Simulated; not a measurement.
# F6La2Ru3Hf3, a composed functional: a self-consistent calculation at fixed positions

Program: an electronic-structure code (development build), plane waves with its own PAW datasets. The cell is a stack of two films. It was generated, and needn't be a real material.

## Input

Lengths are in Å, energies in eV and positions fractional. Keys for the starting density, mixing and convergence are left out.

```yaml
crystal:
  lattice:
    - [3.541522, 0.040101, 0.001462]
    - [0.914026, -3.532598, 0.024298]
    - [0.006968, -0.113579, 16.620244]
  atoms:
    - { symbol: F, position: [0.085243, 0.65158, 0.088398] }
    - { symbol: F, position: [0.829307, 0.176144, 0.315322] }
    - { symbol: F, position: [0.458075, 0.937172, 0.201391] }
    - { symbol: F, position: [0.213611, 0.417117, 0.42495] }
    - { symbol: La, position: [0.794997, 0.279037, 0.142514] }
    - { symbol: La, position: [0.519261, 0.829669, 0.364941] }
    - { symbol: F, position: [0.374275, 0.065337, 0.033156] }
    - { symbol: F, position: [0.145284, 0.555904, 0.259181] }
    - { symbol: Ru, position: [0.526667, 0.045533, 0.614187] }
    - { symbol: Ru, position: [0.53199, 0.087373, 0.777924] }
    - { symbol: Ru, position: [0.520644, 0.094262, 0.945802] }
    - { symbol: Hf, position: [0.042347, 0.545974, 0.525571] }
    - { symbol: Hf, position: [0.016464, 0.56373, 0.699919] }
    - { symbol: Hf, position: [0.030787, 0.591368, 0.859587] }
kpoints:
  mp_grid: { grid: [5, 5, 1], shift: [0.5, 0.5, 0.5] }
magnetization:
  spin_polarized: false
scf:
  occupations: { method: fermi_dirac }
  lower_state_search: "off"
hamiltonian:
  pseudopotentials: { kind: paw }
  xc: { exchange: { pbe: 0.83, b88: 0.17 }, correlation: lyp }
basis:
  ecutwfc: 420
```

## Result

- Free energy: -82141.9197 eV per cell, -5867.2800 eV per atom (its zero depends on the PAW datasets)
- Energy extrapolated to zero smearing: -82141.7751 eV per cell
- Valence electrons: 190
- k-points at the start of the run: 13
- Spin: not polarised

Electrons near each atom are the smooth valence density's integral over a sphere (radii in Å: F 0.96, La 1.40, Ru 1.40, Hf 1.40). The spheres may overlap, only waves up to 11 Å⁻¹ are summed, and the values aren't ionic charges.

| Atom | Electrons |
|---|---|
| F 1 | 6.81 |
| F 2 | 6.84 |
| F 3 | 6.80 |
| F 4 | 6.95 |
| La 5 | 8.40 |
| La 6 | 8.52 |
| F 7 | 7.17 |
| F 8 | 6.75 |
| Ru 9 | 15.31 |
| Ru 10 | 15.50 |
| Ru 11 | 16.61 |
| Hf 12 | 24.53 |
| Hf 13 | 24.40 |
| Hf 14 | 24.28 |

Long-wave Fourier components of the smooth valence density, as its integral over the cell times exp(-iG·r), in electrons:

| h k l | d, Å | Re | Im |
|---|---|---|---|
| 0 0 1 | 16.619 | -6.16 | 35.0 |
| 0 0 2 | 8.309 | -8.71 | 0.30 |
| 0 0 3 | 5.540 | -8.81 | 7.57 |
| 0 0 4 | 4.155 | -1.53 | -4.10 |
| 0 1 0 | 3.542 | -21.9 | 6.48 |
| 0 1 1 | 3.474 | 14.2 | -17.5 |
| 0 1 -1 | 3.455 | 27.3 | 8.46 |
| 1 0 0 | 3.439 | 22.9 | -13.4 |
| 1 0 -1 | 3.369 | -14.8 | -11.1 |
| 1 0 1 | 3.366 | -16.0 | 15.6 |
| 0 0 5 | 3.324 | -19.2 | 3.12 |
| 0 1 2 | 3.275 | -0.19 | -6.73 |
| 0 1 -2 | 3.243 | -1.23 | -1.08 |
| 1 0 -2 | 3.180 | -3.27 | -9.25 |

This state isn't known to be the ground state.
